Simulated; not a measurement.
# Ca2I4, r2SCAN: a self-consistent calculation at fixed positions

Program: an electronic-structure code (development build), plane waves with its own PAW datasets. The cell is strained, with displaced atoms. It was generated, and needn't be a real material.

## Input

Lengths are in Å, energies in eV and positions fractional. Keys for the starting density, mixing and convergence are left out.

```yaml
crystal:
  lattice:
    - [6.812716, 4.063119, -0.100274]
    - [-2.200269, 3.940772, 0.017594]
    - [2.214665, 3.980646, 7.034957]
  atoms:
    - { symbol: Ca, position: [0.059657, 0.935534, 0.999938] }
    - { symbol: Ca, position: [0.469128, 0.45443, 0.01898] }
    - { symbol: I, position: [0.034584, 0.361183, 0.282446] }
    - { symbol: I, position: [0.521241, 0.780748, 0.319989] }
    - { symbol: I, position: [0.456411, 0.136314, 0.634316] }
    - { symbol: I, position: [0.950409, 0.579882, 0.765348] }
kpoints:
  mp_grid: { grid: [3, 4, 3], shift: [0.0, 0.0, 0.0] }
magnetization:
  spin_polarized: false
scf:
  occupations: { method: fermi_dirac, width: 0.0266 }
  lower_state_search: "off"
hamiltonian:
  pseudopotentials: { kind: paw }
  xc: r2scan
basis:
  ecutwfc: 500
```

## Result

- Free energy: -33764.0027 eV per cell, -5627.3338 eV per atom (its zero depends on the PAW datasets)
- Energy extrapolated to zero smearing: -33764.0027 eV per cell
- Valence electrons: 88
- k-points at the start of the run: 19
- Spin: not polarised

Electrons near each atom are the smooth valence density's integral over a sphere (radii in Å: Ca 1.40, I 1.40). The spheres may overlap, only waves up to 11 Å⁻¹ are summed, and the values aren't ionic charges.

| Atom | Electrons |
|---|---|
| Ca 1 | 8.32 |
| Ca 2 | 8.22 |
| I 3 | 15.15 |
| I 4 | 15.11 |
| I 5 | 15.10 |
| I 6 | 15.11 |

Long-wave Fourier components of the smooth valence density, as its integral over the cell times exp(-iG·r), in electrons:

| h k l | d, Å | Re | Im |
|---|---|---|---|
| 0 0 1 | 7.074 | -1.38 | -3.11 |
| 1 0 0 | 6.992 | -0.81 | -5.44 |
| 1 0 1 | 6.842 | 11.1 | 1.97 |
| 0 1 1 | 4.309 | -3.67 | 6.30 |
| 0 1 0 | 4.288 | -8.97 | 0.11 |
| 1 0 -1 | 4.099 | 14.4 | -4.24 |
| 1 0 2 | 4.008 | -18.0 | 5.52 |
| 1 1 1 | 3.970 | -3.08 | -1.84 |
| 2 0 1 | 3.964 | -22.2 | -7.85 |
| 1 -1 0 | 3.873 | -8.78 | -2.16 |
| 0 0 2 | 3.537 | -18.6 | 2.59 |
| 2 0 0 | 3.496 | 50.5 | 2.84 |
| 1 1 0 | 3.470 | -21.8 | -6.26 |
| 1 1 2 | 3.454 | 51.5 | 12.9 |

This state isn't known to be the ground state.
